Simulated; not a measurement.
# NaAs3Fe2P, PBE with spin-orbit coupling: a self-consistent calculation at fixed positions

Program: an electronic-structure code (development build), plane waves with its own PAW datasets. The cell is a crystal's, with a point defect. It was generated, and needn't be a real material.

## Input

Lengths are in Å, energies in eV and positions fractional. Keys for the starting density, mixing and convergence are left out.

```yaml
crystal:
  lattice:
    - [3.822804, -0.028798, 0.015107]
    - [-1.936342, 3.302567, -0.001141]
    - [0.038564, 0.018902, 9.758888]
  atoms:
    - { symbol: Na, position: [0.022647, 0.022, 0.503971] }
    - { symbol: As, position: [0.353403, 0.680037, 0.6602] }
    - { symbol: As, position: [0.668993, 0.332179, 0.334414] }
    - { symbol: As, position: [0.003976, 0.991497, 0.997743] }
    - { symbol: Fe, position: [0.332229, 0.653345, 0.157486], spin: 4, spin_axis: [0.00395, 0.00194, 0.99999] }
    - { symbol: Fe, position: [0.687597, 0.33578, 0.83996], spin: 4, spin_axis: [0.00395, 0.00194, 0.99999] }
    - { symbol: P, position: [0.383176, 0.7016, 0.945905] }
kpoints:
  mp_grid: { grid: [6, 6, 2], shift: [0.5, 0.0, 0.5] }
magnetization:
  noncollinear: true
  spin_orbit: true
scf:
  occupations: { method: fermi_dirac }
hamiltonian:
  pseudopotentials: { kind: paw_fr }
  xc: pbe
basis:
  ecutwfc: 420
```

## Result

- Free energy: -25768.4401 eV per cell, -3681.2057 eV per atom (its zero depends on the PAW datasets)
- Energy extrapolated to zero smearing: -25768.3424 eV per cell
- Valence electrons: 91
- k-points at the start of the run: 72
- Spin: spinor wavefunctions
- Total spin moment of the cell: about (-0.7, 3.9, 0.6) μB

Electrons near each atom are the smooth valence density's integral over a sphere (radii in Å: Na 1.40, As 1.40, Fe 1.40, P 1.39). The spheres may overlap, only waves up to 11 Å⁻¹ are summed, and the values aren't ionic charges. The spin moments are the program's own, under a smooth weight round each atom that overlaps its neighbours', so an atom can show some of a neighbour's spin and they needn't add up to the total.

| Atom | Electrons | Spin moment (x, y, z), μB |
|---|---|---|
| Na 1 | 8.56 | 0.00, 0.00, 0.00 |
| As 2 | 13.88 | 0.02, -0.11, -0.02 |
| As 3 | 13.85 | 0.00, -0.01, 0.00 |
| As 4 | 14.63 | 0.00, 0.00, 0.00 |
| Fe 5 | 15.61 | -0.40, 2.21, 0.33 |
| Fe 6 | 15.70 | -0.30, 1.67, 0.25 |
| P 7 | 5.65 | 0.00, 0.01, 0.00 |

Long-wave Fourier components of the smooth valence density, as its integral over the cell times exp(-iG·r), in electrons:

| h k l | d, Å | Re | Im |
|---|---|---|---|
| 0 0 1 | 9.759 | 11.7 | 1.80 |
| 0 0 2 | 4.879 | -0.06 | 1.53 |
| 1 -1 0 | 3.327 | -6.27 | 2.59 |
| 0 1 0 | 3.288 | -5.97 | 1.51 |
| 1 0 0 | 3.283 | -6.29 | -1.12 |
| 0 0 3 | 3.253 | 2.31 | 3.20 |
| 1 -1 1 | 3.153 | 2.32 | 0.18 |
| 1 -1 -1 | 3.144 | 0.65 | 2.31 |
| 1 0 1 | 3.120 | 0.05 | -0.52 |
| 0 1 1 | 3.119 | 1.39 | 3.97 |
| 0 1 -1 | 3.112 | 0.78 | 1.35 |
| 1 0 -1 | 3.103 | 4.99 | -0.40 |
| 1 -1 2 | 2.755 | 54.8 | -1.82 |
| 1 -1 -2 | 2.742 | -6.49 | 2.80 |

This state isn't known to be the ground state.
